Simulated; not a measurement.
# Os8Pr2Ge2, PBE: a self-consistent calculation at fixed positions

Program: an electronic-structure code (development build), plane waves with its own PAW datasets. The cell is a stack of two films. It was generated, and needn't be a real material.

## Input

Lengths are in Å, energies in eV and positions fractional. Keys for the starting density, mixing and convergence are left out.

```yaml
crystal:
  lattice:
    - [3.164693, -0.015219, -0.019453]
    - [0.022588, -4.950337, 0.070943]
    - [-0.087617, -0.215286, 14.966343]
  atoms:
    - { symbol: Os, position: [0.959996, 0.095121, 0.075488] }
    - { symbol: Os, position: [0.382712, 0.134701, 0.197004] }
    - { symbol: Os, position: [0.887085, 0.096795, 0.330141] }
    - { symbol: Os, position: [0.381733, 0.086193, 0.461297] }
    - { symbol: Os, position: [0.373743, 0.647199, 0.036715] }
    - { symbol: Os, position: [0.915595, 0.622708, 0.15922] }
    - { symbol: Os, position: [0.43731, 0.587123, 0.282652] }
    - { symbol: Os, position: [0.925115, 0.560067, 0.424752] }
    - { symbol: Pr, position: [0.529407, 0.742958, 0.625154] }
    - { symbol: Pr, position: [0.531745, 0.229806, 0.856906] }
    - { symbol: Ge, position: [0.009001, 0.238918, 0.624284] }
    - { symbol: Ge, position: [0.00106, 0.730819, 0.855198] }
kpoints:
  mp_grid: { grid: [6, 4, 2], shift: [0.0, 0.5, 0.5] }
magnetization:
  spin_polarized: false
scf:
  occupations: { method: fermi_dirac }
  lower_state_search: "off"
hamiltonian:
  pseudopotentials: { kind: paw }
  xc: pbe
basis:
  ecutwfc: 420
```

## Result

- Free energy: -113525.8277 eV per cell, -9460.4856 eV per atom (its zero depends on the PAW datasets)
- Energy extrapolated to zero smearing: -113525.3153 eV per cell
- Valence electrons: 182
- k-points at the start of the run: 24
- Spin: not polarised

Electrons near each atom are the smooth valence density's integral over a sphere (radii in Å: Os 1.40, Pr 1.40, Ge 1.40). The spheres may overlap, only waves up to 11 Å⁻¹ are summed, and the values aren't ionic charges.

| Atom | Electrons |
|---|---|
| Os 1 | 15.03 |
| Os 2 | 15.29 |
| Os 3 | 15.01 |
| Os 4 | 14.73 |
| Os 5 | 14.84 |
| Os 6 | 15.38 |
| Os 7 | 15.09 |
| Os 8 | 14.62 |
| Pr 9 | 10.56 |
| Pr 10 | 10.52 |
| Ge 11 | 12.94 |
| Ge 12 | 12.92 |

Long-wave Fourier components of the smooth valence density, as its integral over the cell times exp(-iG·r), in electrons:

| h k l | d, Å | Re | Im |
|---|---|---|---|
| 0 0 1 | 14.961 | 0.47 | -39.2 |
| 0 0 2 | 7.480 | -1.25 | -4.46 |
| 0 0 3 | 4.987 | -7.49 | -1.76 |
| 0 1 0 | 4.949 | 0.99 | -0.13 |
| 0 1 1 | 4.739 | -5.74 | 14.1 |
| 0 1 -1 | 4.659 | -1.41 | 12.2 |
| 0 1 2 | 4.183 | 0.56 | -0.50 |
| 0 1 -2 | 4.074 | 6.40 | 4.80 |
| 0 0 4 | 3.740 | -30.4 | -7.24 |
| 0 1 3 | 3.564 | -0.81 | -3.07 |
| 0 1 -3 | 3.463 | -5.39 | 2.06 |
| 1 0 0 | 3.164 | 11.9 | -4.06 |
| 1 0 -1 | 3.104 | 2.39 | -7.05 |
| 1 0 1 | 3.088 | -0.44 | 0.10 |

This state isn't known to be the ground state.
